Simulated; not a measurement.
# Fe4Sb4S4, r2SCAN: a self-consistent calculation at fixed positions

Program: an electronic-structure code (development build), plane waves with its own PAW datasets. The cell is a known structure type with other elements put in, at an estimated volume. It was generated, and needn't be a real material.

## Input

Lengths are in Å, energies in eV and positions fractional. Keys for the starting density, mixing and convergence are left out.

```yaml
crystal:
  lattice:
    - [5.956837, 0.0, 0.0]
    - [0.0, 5.956837, 0.0]
    - [0.0, 0.0, 5.956837]
  atoms:
    - { symbol: Fe, position: [0.9871, 0.9871, 0.9871] }
    - { symbol: Fe, position: [0.5129, 0.0129, 0.4871] }
    - { symbol: Fe, position: [0.4871, 0.5129, 0.0129] }
    - { symbol: Fe, position: [0.0129, 0.4871, 0.5129] }
    - { symbol: Sb, position: [0.6278, 0.6278, 0.6278] }
    - { symbol: Sb, position: [0.8722, 0.3722, 0.1278] }
    - { symbol: Sb, position: [0.1278, 0.8722, 0.3722] }
    - { symbol: Sb, position: [0.3722, 0.1278, 0.8722] }
    - { symbol: S, position: [0.3784, 0.3784, 0.3784] }
    - { symbol: S, position: [0.1216, 0.6216, 0.8784] }
    - { symbol: S, position: [0.8784, 0.1216, 0.6216] }
    - { symbol: S, position: [0.6216, 0.8784, 0.1216] }
kpoints:
  mp_grid: { grid: [3, 3, 3], shift: [0.0, 0.0, 0.0] }
magnetization:
  spin_polarized: false
scf:
  occupations: { method: cold, width: 0.1371 }
  lower_state_search: "off"
hamiltonian:
  pseudopotentials: { kind: paw }
  xc: r2scan
basis:
  ecutwfc: 500
```

## Result

- Free energy: -47562.8737 eV per cell, -3963.5728 eV per atom (its zero depends on the PAW datasets)
- Energy extrapolated to zero smearing: -47562.8703 eV per cell
- Valence electrons: 148
- k-points at the start of the run: 4
- Spin: not polarised

Electrons near each atom are the smooth valence density's integral over a sphere (radii in Å: Fe 1.40, Sb 1.40, S 1.32). The spheres may overlap, only waves up to 11 Å⁻¹ are summed, and the values aren't ionic charges.

| Atom | Electrons |
|---|---|
| Fe 1 | 15.95 |
| Fe 2 | 15.95 |
| Fe 3 | 15.95 |
| Fe 4 | 15.95 |
| Sb 5 | 13.19 |
| Sb 6 | 13.19 |
| Sb 7 | 13.19 |
| Sb 8 | 13.19 |
| S 9 | 5.40 |
| S 10 | 5.40 |
| S 11 | 5.40 |
| S 12 | 5.40 |

Long-wave Fourier components of the smooth valence density, as the integral over the cell of the density times exp(-iG·r), in electrons:

| h k l | d, Å | Re | Im |
|---|---|---|---|
| 0 1 1 | 4.212 | 0.00 | -10.2 |
| 0 1 -1 | 4.212 | 0.00 | -10.2 |
| 1 0 1 | 4.212 | 0.00 | -10.2 |
| 1 0 -1 | 4.212 | 0.00 | 10.2 |
| 1 1 0 | 4.212 | 0.00 | -10.2 |
| 1 -1 0 | 4.212 | 0.00 | -10.2 |
| 1 1 1 | 3.439 | 31.0 | -10.4 |
| 1 1 -1 | 3.439 | 31.0 | 10.4 |
| 1 -1 1 | 3.439 | 31.0 | 10.4 |
| 1 -1 -1 | 3.439 | 31.0 | -10.4 |
| 0 0 2 | 2.978 | 44.5 | 0.00 |
| 0 2 0 | 2.978 | 44.5 | 0.00 |
| 2 0 0 | 2.978 | 44.5 | 0.00 |
| 0 1 2 | 2.664 | 0.00 | 22.7 |

This state isn't known to be the ground state. Spin polarisation was switched off, and a magnetic state may lie much lower.
